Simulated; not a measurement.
# O2Pt, r2SCAN: a self-consistent calculation at fixed positions

Program: an electronic-structure code (development build), plane waves with its own PAW datasets. The cell matches entry 1537410 of the Crystallography Open Database, at 0.970 times its volume per atom.

## Input

Lengths are in Å, energies in eV and positions fractional. Keys for the starting density, mixing and convergence are left out.

```yaml
crystal:
  lattice:
    - [3.06813007, 0.0, 0.0]
    - [-1.53406503, 2.65707982, 0.0]
    - [0.0, 0.0, 4.11822233]
  atoms:
    - { symbol: O, position: [0.3333, 0.6667, 0.25] }
    - { symbol: O, position: [0.6667, 0.3333, 0.75] }
    - { symbol: Pt, position: [0.0, 0.0, 0.0] }
kpoints:
  mp_grid: { grid: [7, 7, 5], shift: [0.0, 0.0, 0.5] }
magnetization:
  spin_polarized: false
scf:
  occupations: { method: fermi_dirac }
  lower_state_search: "off"
hamiltonian:
  pseudopotentials: { kind: paw }
  xc: r2scan
basis:
  ecutwfc: 500
```

## Result

- Free energy: -13670.3386 eV per cell, -4556.7795 eV per atom (its zero depends on the PAW datasets)
- Energy extrapolated to zero smearing: -13670.3386 eV per cell
- Valence electrons: 30
- k-points at the start of the run: 72
- Spin: not polarised

Electrons near each atom are the smooth valence density's integral over a sphere (radii in Å: O 0.95, Pt 1.40). The spheres may overlap, only waves up to 11 Å⁻¹ are summed, and the values aren't ionic charges.

| Atom | Electrons |
|---|---|
| O 1 | 5.65 |
| O 2 | 5.65 |
| Pt 3 | 17.36 |

Long-wave Fourier components of the smooth valence density, as its integral over the cell times exp(-iG·r), in electrons:

| h k l | d, Å | Re | Im |
|---|---|---|---|
| 0 0 1 | 4.118 | 13.2 | 0.00 |
| 0 1 0 | 2.657 | 5.47 | 0.00 |
| 1 0 0 | 2.657 | 5.47 | 0.00 |
| 1 -1 0 | 2.657 | 5.47 | 0.00 |
| 0 1 1 | 2.233 | 13.6 | 0.00 |
| 0 1 -1 | 2.233 | 1.76 | 0.00 |
| 1 0 1 | 2.233 | 1.76 | 0.00 |
| 1 0 -1 | 2.233 | 13.6 | 0.00 |
| 1 -1 1 | 2.233 | 13.6 | 0.00 |
| 1 -1 -1 | 2.233 | 1.76 | 0.00 |
| 0 0 2 | 2.059 | 0.65 | 0.00 |
| 0 1 2 | 1.628 | 6.16 | 0.00 |
| 0 1 -2 | 1.628 | 6.31 | 0.00 |
| 1 0 2 | 1.628 | 6.31 | 0.00 |

This state isn't known to be the ground state.
